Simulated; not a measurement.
# Be4Mg2N4, r2SCAN: a self-consistent calculation at fixed positions

Program: an electronic-structure code (development build), plane waves with its own PAW datasets. The cell is a crystal's, with a point defect. It was generated, and needn't be a real material. It carries a charge of -2 e.

## Input

Lengths are in Å, energies in eV and positions fractional. Keys for the starting density, mixing and convergence are left out.

```yaml
crystal:
  lattice:
    - [4.514365, 2.521639, -0.002151]
    - [-1.536128, 2.575921, 0.032978]
    - [-0.030241, 0.048102, 5.089494]
  atoms:
    - { symbol: Be, position: [0.982753, 0.019757, 0.997591] }
    - { symbol: Mg, position: [0.509102, 0.488997, 0.988192] }
    - { symbol: "N", position: [0.183757, 0.480742, 0.300451] }
    - { symbol: "N", position: [0.668497, 0.002256, 0.279028] }
    - { symbol: "N", position: [0.321915, 0.005557, 0.737941] }
    - { symbol: "N", position: [0.837933, 0.493919, 0.740082] }
    - { symbol: Be, position: [0.142975, 0.551566, 0.600778] }
    - { symbol: Be, position: [0.666819, 0.02717, 0.609592] }
    - { symbol: Be, position: [0.331899, 0.982011, 0.375414] }
    - { symbol: Mg, position: [0.834501, 0.485052, 0.378591] }
kpoints:
  mp_grid: { grid: [4, 6, 4], shift: [0.5, 0.5, 0.5] }
magnetization:
  spin_polarized: false
scf:
  occupations: { method: cold, width: 0.0198 }
  lower_state_search: "off"
hamiltonian:
  pseudopotentials: { kind: paw }
  xc: r2scan
total_charge: -2
basis:
  ecutwfc: 500
```

## Result

- Free energy: -5743.9066 eV per cell, -574.3907 eV per atom (its zero depends on the PAW datasets)
- Energy extrapolated to zero smearing: -5743.9065 eV per cell
- Valence electrons: 50
- k-points at the start of the run: 48
- Spin: not polarised

Electrons near each atom are the smooth valence density's integral over a sphere (radii in Å: Be 1.31, Mg 1.40, N 1.02). The spheres may overlap, only waves up to 11 Å⁻¹ are summed, and the values aren't ionic charges.

| Atom | Electrons |
|---|---|
| Be 1 | 2.03 |
| Mg 2 | 9.75 |
| N 3 | 5.33 |
| N 4 | 5.36 |
| N 5 | 5.12 |
| N 6 | 5.23 |
| Be 7 | 4.18 |
| Be 8 | 3.70 |
| Be 9 | 3.80 |
| Mg 10 | 12.03 |

Long-wave Fourier components of the smooth valence density, as the integral over the cell of the density times exp(-iG·r), in electrons:

| h k l | d, Å | Re | Im |
|---|---|---|---|
| 1 0 0 | 5.169 | -3.37 | 6.65 |
| 0 0 1 | 5.089 | -2.27 | -4.42 |
| 1 0 -1 | 3.627 | -13.8 | -1.02 |
| 1 0 1 | 3.626 | -5.51 | -5.49 |
| 0 1 0 | 2.997 | -13.0 | -1.77 |
| 1 -1 0 | 2.625 | -3.45 | -5.74 |
| 0 1 1 | 2.608 | -1.94 | 3.81 |
| 2 0 0 | 2.584 | -3.87 | 4.96 |
| 1 1 0 | 2.562 | -2.28 | -5.49 |
| 0 1 -1 | 2.558 | -0.81 | -3.63 |
| 0 0 2 | 2.544 | -3.85 | 9.28 |
| 1 -1 -1 | 2.352 | 4.38 | -0.54 |
| 1 -1 1 | 2.315 | 15.8 | 4.24 |
| 1 1 1 | 2.305 | 14.2 | 5.40 |

This state isn't known to be the ground state.
